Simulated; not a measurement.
# NaCl3, r2SCAN: a self-consistent calculation at fixed positions

Program: an electronic-structure code (development build), plane waves with its own PAW datasets. The system is an isolated atom, molecule or cluster in a periodic box.

## Input

Lengths are in Å, energies in eV and positions fractional. Keys for the starting density, mixing and convergence are left out.

```yaml
crystal:
  lattice:
    - [11.517292, 0.0, 0.0]
    - [0.0, 11.517292, 0.0]
    - [0.0, 0.0, 11.517292]
  atoms:
    - { symbol: Na, position: [0.5, 0.5, 0.5] }
    - { symbol: Cl, position: [0.344805049, 0.589601942, 0.3411358] }
    - { symbol: Cl, position: [0.5, 0.320796117, 0.3411358] }
    - { symbol: Cl, position: [0.655194951, 0.589601942, 0.3411358] }
kpoints:
  mp_grid: { grid: [1, 1, 1], shift: [0.0, 0.0, 0.0] }
magnetization:
  spin_polarized: false
scf:
  occupations: { method: fermi_dirac }
  lower_state_search: "off"
hamiltonian:
  pseudopotentials: { kind: paw }
  xc: r2scan
basis:
  ecutwfc: 500
```

## Result

- Free energy: -4739.6781 eV per cell, -1184.9195 eV per atom (its zero depends on the PAW datasets)
- Energy extrapolated to zero smearing: -4739.4681 eV per cell
- Valence electrons: 30
- k-points at the start of the run: 1
- Spin: not polarised

Electrons near each atom are the smooth valence density's integral over a sphere (radii in Å: Na 1.40, Cl 1.28). The spheres may overlap, only waves up to 11 Å⁻¹ are summed, and the values aren't ionic charges.

| Atom | Electrons |
|---|---|
| Na 1 | 8.15 |
| Cl 2 | 5.96 |
| Cl 3 | 5.96 |
| Cl 4 | 5.96 |

Long-wave Fourier components of the smooth valence density, as its integral over the cell times exp(-iG·r), in electrons:

| h k l | d, Å | Re | Im |
|---|---|---|---|
| 0 0 1 | 11.517 | -19.4 | -17.3 |
| 0 1 0 | 11.517 | -22.8 | 1.12 |
| 1 0 0 | 11.517 | -22.8 | 0.00 |
| 0 1 1 | 8.144 | 16.5 | 11.1 |
| 0 1 -1 | 8.144 | 14.7 | -12.2 |
| 1 0 1 | 8.144 | 15.6 | 11.7 |
| 1 0 -1 | 8.144 | 15.6 | -11.7 |
| 1 1 0 | 8.144 | 17.1 | 1.97 |
| 1 -1 0 | 8.144 | 17.1 | -1.97 |
| 1 1 1 | 6.649 | -11.0 | -8.26 |
| 1 1 -1 | 6.649 | -14.1 | 6.23 |
| 1 -1 1 | 6.649 | -14.1 | -6.23 |
| 1 -1 -1 | 6.649 | -11.0 | 8.26 |
| 0 0 2 | 5.759 | 0.69 | 16.2 |

This state isn't known to be the ground state.
